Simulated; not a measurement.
# YPd2Si2, PBEsol: a self-consistent calculation at fixed positions

Program: an electronic-structure code (development build), plane waves with its own PAW datasets. The cell is a known structure type with other elements put in, at an estimated volume. It was generated, and needn't be a real material.

## Input

Lengths are in Å, energies in eV and positions fractional. Keys for the starting density, mixing and convergence are left out.

```yaml
crystal:
  lattice:
    - [0.0, 4.19544325, 0.0]
    - [4.19544325, 0.0, 0.0]
    - [2.09772113, 2.09772113, -4.83758275]
  atoms:
    - { symbol: "Y", position: [0.0, 0.0, 0.0] }
    - { symbol: Pd, position: [0.75, 0.25, 0.5] }
    - { symbol: Pd, position: [0.25, 0.75, 0.5] }
    - { symbol: Si, position: [0.375, 0.375, 0.25] }
    - { symbol: Si, position: [0.625, 0.625, 0.75] }
kpoints:
  mp_grid: { grid: [5, 5, 4], shift: [0.0, 0.0, 0.0] }
magnetization:
  spin_polarized: false
scf:
  occupations: { method: fermi_dirac }
  lower_state_search: "off"
hamiltonian:
  pseudopotentials: { kind: paw }
  xc: pbesol
basis:
  ecutwfc: 420
```

## Result

- Free energy: -18856.3970 eV per cell, -3771.2794 eV per atom (its zero depends on the PAW datasets)
- Energy extrapolated to zero smearing: -18856.3617 eV per cell
- Valence electrons: 55
- k-points at the start of the run: 33
- Spin: not polarised

Electrons near each atom are the smooth valence density's integral over a sphere (radii in Å: Y 1.40, Pd 1.40, Si 1.40). The spheres may overlap, only waves up to 11 Å⁻¹ are summed, and the values aren't ionic charges.

| Atom | Electrons |
|---|---|
| Y 1 | 8.82 |
| Pd 2 | 17.61 |
| Pd 3 | 17.61 |
| Si 4 | 3.71 |
| Si 5 | 3.71 |

Long-wave Fourier components of the smooth valence density, as its integral over the cell times exp(-iG·r), in electrons:

| h k l | d, Å | Re | Im |
|---|---|---|---|
| 0 0 1 | 4.838 | -22.2 | 0.00 |
| 0 1 0 | 3.849 | 4.06 | 0.00 |
| 0 1 1 | 3.849 | 4.05 | 0.00 |
| 1 0 0 | 3.849 | 4.06 | 0.00 |
| 1 0 1 | 3.849 | 4.05 | 0.00 |
| 1 1 1 | 2.967 | -15.9 | 0.00 |
| 1 -1 0 | 2.967 | -15.9 | 0.00 |
| 0 1 2 | 2.557 | 5.04 | 0.00 |
| 0 1 -1 | 2.557 | 5.05 | 0.00 |
| 1 0 2 | 2.557 | 5.04 | 0.00 |
| 1 0 -1 | 2.557 | 5.05 | 0.00 |
| 1 1 0 | 2.529 | 24.0 | 0.00 |
| 1 -1 1 | 2.529 | 24.0 | 0.00 |
| 1 -1 -1 | 2.529 | 24.0 | 0.00 |

This state isn't known to be the ground state.
